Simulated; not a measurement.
# Mg4Cd12, PBE: a self-consistent calculation at fixed positions

Program: an electronic-structure code (development build), plane waves with its own PAW datasets. The cell is disordered. It was generated, and needn't be a real material.

## Input

Lengths are in Å, energies in eV and positions fractional. Keys for the starting density, mixing and convergence are left out.

```yaml
crystal:
  lattice:
    - [6.771786, 0.378136, 0.876864]
    - [0.686388, 7.453237, -1.97534]
    - [0.350421, 0.491932, 7.569386]
  atoms:
    - { symbol: Mg, position: [0.071292, 0.877138, 0.683235] }
    - { symbol: Mg, position: [0.835759, 0.330273, 0.890873] }
    - { symbol: Mg, position: [0.890568, 0.027438, 0.203234] }
    - { symbol: Mg, position: [0.404786, 0.543214, 0.070034] }
    - { symbol: Cd, position: [0.927914, 0.681904, 0.377524] }
    - { symbol: Cd, position: [0.448616, 0.73071, 0.42902] }
    - { symbol: Cd, position: [0.662159, 0.37469, 0.275038] }
    - { symbol: Cd, position: [0.752129, 0.089866, 0.585517] }
    - { symbol: Cd, position: [0.756089, 0.706167, 0.062212] }
    - { symbol: Cd, position: [0.999065, 0.358232, 0.50995] }
    - { symbol: Cd, position: [0.136266, 0.556852, 0.818709] }
    - { symbol: Cd, position: [0.28239, 0.90733, 0.986062] }
    - { symbol: Cd, position: [0.334515, 0.115077, 0.550545] }
    - { symbol: Cd, position: [0.660701, 0.796933, 0.734653] }
    - { symbol: Cd, position: [0.135995, 0.289391, 0.112294] }
    - { symbol: Cd, position: [0.557547, 0.447752, 0.673115] }
kpoints:
  mp_grid: { grid: [3, 3, 3], shift: [0.0, 0.5, 0.0] }
magnetization:
  spin_polarized: false
scf:
  occupations: { method: fermi_dirac }
  lower_state_search: "off"
hamiltonian:
  pseudopotentials: { kind: paw }
  xc: pbe
basis:
  ecutwfc: 420
```

## Result

- Free energy: -106746.6686 eV per cell, -6671.6668 eV per atom (its zero depends on the PAW datasets)
- Energy extrapolated to zero smearing: -106746.5570 eV per cell
- Valence electrons: 280
- k-points at the start of the run: 14
- Spin: not polarised

Electrons near each atom are the smooth valence density's integral over a sphere (radii in Å: Mg 1.40, Cd 1.40). The spheres may overlap, only waves up to 11 Å⁻¹ are summed, and the values aren't ionic charges.

| Atom | Electrons |
|---|---|
| Mg 1 | 8.93 |
| Mg 2 | 8.95 |
| Mg 3 | 8.90 |
| Mg 4 | 8.94 |
| Cd 5 | 18.74 |
| Cd 6 | 18.74 |
| Cd 7 | 18.77 |
| Cd 8 | 18.85 |
| Cd 9 | 18.81 |
| Cd 10 | 18.78 |
| Cd 11 | 18.79 |
| Cd 12 | 18.73 |
| Cd 13 | 18.69 |
| Cd 14 | 18.81 |
| Cd 15 | 18.75 |
| Cd 16 | 18.81 |

Long-wave Fourier components of the smooth valence density, as its integral over the cell times exp(-iG·r), in electrons:

| h k l | d, Å | Re | Im |
|---|---|---|---|
| 0 1 0 | 7.521 | -26.5 | 13.1 |
| 0 0 1 | 7.304 | -23.5 | 13.0 |
| 1 0 0 | 6.658 | 5.28 | 19.5 |
| 0 1 -1 | 5.901 | -0.58 | 7.80 |
| 1 0 1 | 5.506 | 17.3 | -30.9 |
| 1 1 0 | 5.393 | -10.1 | -27.7 |
| 0 1 1 | 4.760 | -16.4 | 24.4 |
| 1 -1 0 | 4.658 | 5.12 | 6.06 |
| 1 -1 1 | 4.526 | 3.89 | -11.3 |
| 1 0 -1 | 4.489 | 3.72 | -8.35 |
| 1 1 1 | 4.364 | -16.1 | -9.66 |
| 1 1 -1 | 4.314 | 12.7 | -6.23 |
| 0 2 0 | 3.761 | -19.2 | 14.9 |
| 0 2 -1 | 3.675 | 11.5 | -6.79 |

This state isn't known to be the ground state.
